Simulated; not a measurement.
# F6CrHg, r2SCAN: a self-consistent calculation at fixed positions

Program: an electronic-structure code (development build), plane waves with its own PAW datasets. The cell is strained, with displaced atoms. It was generated, and needn't be a real material.

## Input

Lengths are in Å, energies in eV and positions fractional. Keys for the starting density, mixing and convergence are left out.

```yaml
crystal:
  lattice:
    - [5.286119, -0.000385, 0.002411]
    - [-2.643393, 4.584821, -0.001401]
    - [0.002458, -3.056624, 4.916633]
  atoms:
    - { symbol: F, position: [0.290704, 0.83899, 0.763123] }
    - { symbol: F, position: [0.923596, 0.184889, 0.793402] }
    - { symbol: F, position: [0.614229, 0.526897, 0.765855] }
    - { symbol: F, position: [0.773977, 0.171853, 0.220595] }
    - { symbol: F, position: [0.061958, 0.824939, 0.195335] }
    - { symbol: F, position: [0.366479, 0.442544, 0.195172] }
    - { symbol: Cr, position: [0.014044, 0.005808, 0.97153] }
    - { symbol: Hg, position: [0.515448, 0.982186, 0.48239] }
kpoints:
  mp_grid: { grid: [4, 5, 4], shift: [0.5, 0.5, 0.5] }
magnetization:
  spin_polarized: false
scf:
  occupations: { method: fermi_dirac }
  lower_state_search: "off"
hamiltonian:
  pseudopotentials: { kind: paw }
  xc: r2scan
basis:
  ecutwfc: 500
```

## Result

- Free energy: -22066.5841 eV per cell, -2758.3230 eV per atom (its zero depends on the PAW datasets)
- Energy extrapolated to zero smearing: -22066.4116 eV per cell
- Valence electrons: 76
- k-points at the start of the run: 40
- Spin: not polarised

Electrons near each atom are the smooth valence density's integral over a sphere (radii in Å: F 0.96, Cr 1.40, Hg 1.40). The spheres may overlap, only waves up to 11 Å⁻¹ are summed, and the values aren't ionic charges.

| Atom | Electrons |
|---|---|
| F 1 | 6.64 |
| F 2 | 6.69 |
| F 3 | 6.64 |
| F 4 | 6.64 |
| F 5 | 6.63 |
| F 6 | 6.69 |
| Cr 7 | 13.48 |
| Hg 8 | 18.32 |

Long-wave Fourier components of the smooth valence density, as its integral over the cell times exp(-iG·r), in electrons:

| h k l | d, Å | Re | Im |
|---|---|---|---|
| 0 0 1 | 4.917 | 3.48 | 0.78 |
| 0 1 -1 | 4.378 | -1.92 | -2.65 |
| 1 0 0 | 4.374 | -2.82 | 0.66 |
| 1 -1 0 | 4.373 | -4.41 | 4.12 |
| 0 1 0 | 3.893 | 24.5 | -0.23 |
| 1 -1 1 | 3.892 | 25.5 | -1.19 |
| 1 0 -1 | 3.889 | 27.2 | -2.91 |
| 0 1 -2 | 2.873 | 18.5 | -4.97 |
| 1 0 1 | 2.873 | 21.0 | -2.40 |
| 1 -1 -1 | 2.871 | 21.2 | -3.59 |
| 1 -2 1 | 2.646 | 1.19 | -1.38 |
| 1 1 -1 | 2.646 | 3.73 | -2.51 |
| 2 -1 0 | 2.643 | 8.14 | -3.57 |
| 1 -1 2 | 2.481 | -4.52 | -0.34 |

This state isn't known to be the ground state.
